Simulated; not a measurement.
# Zr2, r2SCAN: a self-consistent calculation at fixed positions

Program: an electronic-structure code (development build), plane waves with its own PAW datasets. The cell is a known structure type with other elements put in, at an estimated volume. It was generated, and needn't be a real material.

## Input

Lengths are in Å, energies in eV and positions fractional. Keys for the starting density, mixing and convergence are left out.

```yaml
crystal:
  lattice:
    - [1.527525, 2.645748, 0.0]
    - [-1.527525, 2.645748, 0.0]
    - [0.0, 0.0, 4.833684]
  atoms:
    - { symbol: Zr, position: [0.33333, 0.33334, 0.25] }
    - { symbol: Zr, position: [0.66666, 0.66667, 0.75] }
kpoints:
  mp_grid: { grid: [7, 7, 4], shift: [0.0, 0.0, 0.5] }
magnetization:
  spin_polarized: false
scf:
  occupations: { method: fermi_dirac }
  lower_state_search: "off"
hamiltonian:
  pseudopotentials: { kind: paw }
  xc: r2scan
basis:
  ecutwfc: 500
```

## Result

- Free energy: -8389.5314 eV per cell, -4194.7657 eV per atom (its zero depends on the PAW datasets)
- Energy extrapolated to zero smearing: -8389.4999 eV per cell
- Valence electrons: 24
- k-points at the start of the run: 16
- Spin: not polarised

Electrons near each atom are the smooth valence density's integral over a sphere (radii in Å: Zr 1.40). The spheres may overlap, only waves up to 11 Å⁻¹ are summed, and the values aren't ionic charges.

| Atom | Electrons |
|---|---|
| Zr 1 | 10.35 |
| Zr 2 | 10.35 |

Long-wave Fourier components of the smooth valence density, as its integral over the cell times exp(-iG·r), in electrons:

| h k l | d, Å | Re | Im |
|---|---|---|---|
| 1 1 0 | 2.646 | -5.07 | 0.00 |
| 0 1 0 | 2.646 | -5.07 | 0.00 |
| 1 0 0 | 2.646 | -5.07 | 0.00 |
| 0 0 2 | 2.417 | -8.83 | 0.00 |
| 0 1 1 | 2.321 | -7.09 | 0.00 |
| 0 1 -1 | 2.321 | 7.09 | 0.00 |
| 1 0 1 | 2.321 | -7.09 | 0.00 |
| 1 0 -1 | 2.321 | 7.09 | 0.00 |
| 1 1 1 | 2.321 | 7.09 | 0.00 |
| 1 1 -1 | 2.321 | -7.09 | 0.00 |
| 1 1 2 | 1.784 | 2.54 | 0.00 |
| 1 1 -2 | 1.784 | 2.54 | 0.00 |
| 0 1 2 | 1.784 | 2.54 | 0.00 |
| 0 1 -2 | 1.784 | 2.54 | 0.00 |

This state isn't known to be the ground state.
